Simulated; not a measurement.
# Ru2Ge2Nd, PBE: a self-consistent calculation at fixed positions

Program: an electronic-structure code (development build), plane waves with its own PAW datasets. The cell is strained, with displaced atoms. It was generated, and needn't be a real material.

## Input

Lengths are in Å, energies in eV and positions fractional. Keys for the starting density, mixing and convergence are left out.

```yaml
crystal:
  lattice:
    - [0.014459, 4.226688, -0.016727]
    - [4.19305, 0.014459, 0.002443]
    - [2.100914, 2.140023, -4.840097]
  atoms:
    - { symbol: Ru, position: [0.70864, 0.280417, 0.528914] }
    - { symbol: Ru, position: [0.281635, 0.717829, 0.545901] }
    - { symbol: Ge, position: [0.423506, 0.392301, 0.206694] }
    - { symbol: Ge, position: [0.629449, 0.592372, 0.739657] }
    - { symbol: Nd, position: [0.967148, 0.016182, 0.96353] }
kpoints:
  mp_grid: { grid: [5, 5, 4], shift: [0.0, 0.5, 0.0] }
magnetization:
  spin_polarized: false
scf:
  occupations: { method: fermi_dirac }
  lower_state_search: "off"
hamiltonian:
  pseudopotentials: { kind: paw }
  xc: pbe
basis:
  ecutwfc: 420
```

## Result

- Free energy: -27676.2220 eV per cell, -5535.2444 eV per atom (its zero depends on the PAW datasets)
- Energy extrapolated to zero smearing: -27675.9510 eV per cell
- Valence electrons: 74
- k-points at the start of the run: 51
- Spin: not polarised

Electrons near each atom are the smooth valence density's integral over a sphere (radii in Å: Ru 1.40, Ge 1.40, Nd 1.40). The spheres may overlap, only waves up to 11 Å⁻¹ are summed, and the values aren't ionic charges.

| Atom | Electrons |
|---|---|
| Ru 1 | 15.65 |
| Ru 2 | 15.57 |
| Ge 3 | 13.32 |
| Ge 4 | 14.59 |
| Nd 5 | 11.65 |

Long-wave Fourier components of the smooth valence density, as the integral over the cell of the density times exp(-iG·r), in electrons:

| h k l | d, Å | Re | Im |
|---|---|---|---|
| 0 0 1 | 4.833 | -13.1 | 8.84 |
| 1 0 1 | 3.884 | -0.75 | 2.29 |
| 1 0 0 | 3.861 | -14.2 | 4.52 |
| 0 1 0 | 3.848 | -13.8 | -1.77 |
| 0 1 1 | 3.845 | -2.55 | -2.82 |
| 1 1 1 | 2.987 | 6.18 | 6.98 |
| 1 -1 0 | 2.966 | 7.44 | -2.60 |
| 1 0 2 | 2.572 | 10.6 | 7.57 |
| 0 1 -1 | 2.556 | 17.5 | -1.73 |
| 0 1 2 | 2.553 | 14.3 | 6.91 |
| 1 0 -1 | 2.553 | 16.5 | -2.30 |
| 1 1 2 | 2.546 | 17.4 | -4.44 |
| 1 -1 1 | 2.535 | 20.5 | -0.48 |
| 1 1 0 | 2.535 | 26.3 | 0.47 |

This state isn't known to be the ground state. Spin polarisation was switched off, and a magnetic state may lie much lower.
